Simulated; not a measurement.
# Ta2Hf4S8Ag2, r2SCAN: a self-consistent calculation at fixed positions

Program: an electronic-structure code (development build), plane waves with its own PAW datasets. The cell is a known structure type with other elements put in, at an estimated volume. It was generated, and needn't be a real material.

## Input

Lengths are in Å, energies in eV and positions fractional. Keys for the starting density, mixing and convergence are left out.

```yaml
crystal:
  lattice:
    - [-5.496377, 0.0, 0.0]
    - [2.748188, 0.0, 10.496327]
    - [2.748188, 6.117025, 0.0]
  atoms:
    - { symbol: Ta, position: [0.375, 0.75, 0.75] }
    - { symbol: Ta, position: [0.625, 0.25, 0.25] }
    - { symbol: Hf, position: [0.5559, 0.1118, 0.75] }
    - { symbol: Hf, position: [0.1941, 0.3882, 0.75] }
    - { symbol: Hf, position: [0.4441, 0.8882, 0.25] }
    - { symbol: Hf, position: [0.8059, 0.6118, 0.25] }
    - { symbol: S, position: [0.2528, 0.1334, 0.0434] }
    - { symbol: S, position: [0.8806, 0.1334, 0.4566] }
    - { symbol: S, position: [0.576, 0.3666, 0.4566] }
    - { symbol: S, position: [0.7906, 0.3666, 0.0434] }
    - { symbol: S, position: [0.7472, 0.8666, 0.9566] }
    - { symbol: S, position: [0.1194, 0.8666, 0.5434] }
    - { symbol: S, position: [0.424, 0.6334, 0.5434] }
    - { symbol: S, position: [0.2094, 0.6334, 0.9566] }
    - { symbol: Ag, position: [0.875, 0.75, 0.75] }
    - { symbol: Ag, position: [0.125, 0.25, 0.25] }
kpoints:
  mp_grid: { grid: [4, 2, 3], shift: [0.0, 0.5, 0.0] }
magnetization:
  spin_polarized: false
scf:
  occupations: { method: fermi_dirac }
  lower_state_search: "off"
hamiltonian:
  pseudopotentials: { kind: paw }
  xc: r2scan
basis:
  ecutwfc: 500
```

## Result

- Free energy: -105269.9298 eV per cell, -6579.3706 eV per atom (its zero depends on the PAW datasets)
- Energy extrapolated to zero smearing: -105269.7031 eV per cell
- Valence electrons: 216
- k-points at the start of the run: 12
- Spin: not polarised

Electrons near each atom are the smooth valence density's integral over a sphere (radii in Å: Ta 1.40, Hf 1.40, S 1.32, Ag 1.40). The spheres may overlap, only waves up to 11 Å⁻¹ are summed, and the values aren't ionic charges.

| Atom | Electrons |
|---|---|
| Ta 1 | 12.57 |
| Ta 2 | 12.57 |
| Hf 3 | 23.54 |
| Hf 4 | 23.54 |
| Hf 5 | 23.54 |
| Hf 6 | 23.54 |
| S 7 | 5.69 |
| S 8 | 5.69 |
| S 9 | 5.69 |
| S 10 | 5.69 |
| S 11 | 5.69 |
| S 12 | 5.69 |
| S 13 | 5.69 |
| S 14 | 5.69 |
| Ag 15 | 18.50 |
| Ag 16 | 18.50 |

Long-wave Fourier components of the smooth valence density, as its integral over the cell times exp(-iG·r), in electrons:

| h k l | d, Å | Re | Im |
|---|---|---|---|
| 0 1 1 | 5.285 | -3.12 | 0.00 |
| 0 1 -1 | 5.285 | 3.12 | 0.00 |
| 0 2 0 | 5.248 | -42.3 | 0.00 |
| 1 0 -1 | 4.877 | -16.3 | 0.00 |
| 1 -1 0 | 4.877 | -16.3 | 0.00 |
| 1 -1 -1 | 4.877 | 16.3 | 0.00 |
| 1 0 0 | 4.877 | -16.3 | 0.00 |
| 1 1 0 | 4.075 | -50.7 | 0.00 |
| 1 1 -1 | 4.075 | 50.7 | 0.00 |
| 1 -2 -1 | 4.075 | -50.7 | 0.00 |
| 1 -2 0 | 4.075 | -50.7 | 0.00 |
| 1 -1 1 | 3.236 | -16.8 | 0.00 |
| 1 -1 -2 | 3.236 | 16.8 | 0.00 |
| 1 0 1 | 3.236 | 16.8 | 0.00 |

This state isn't known to be the ground state.
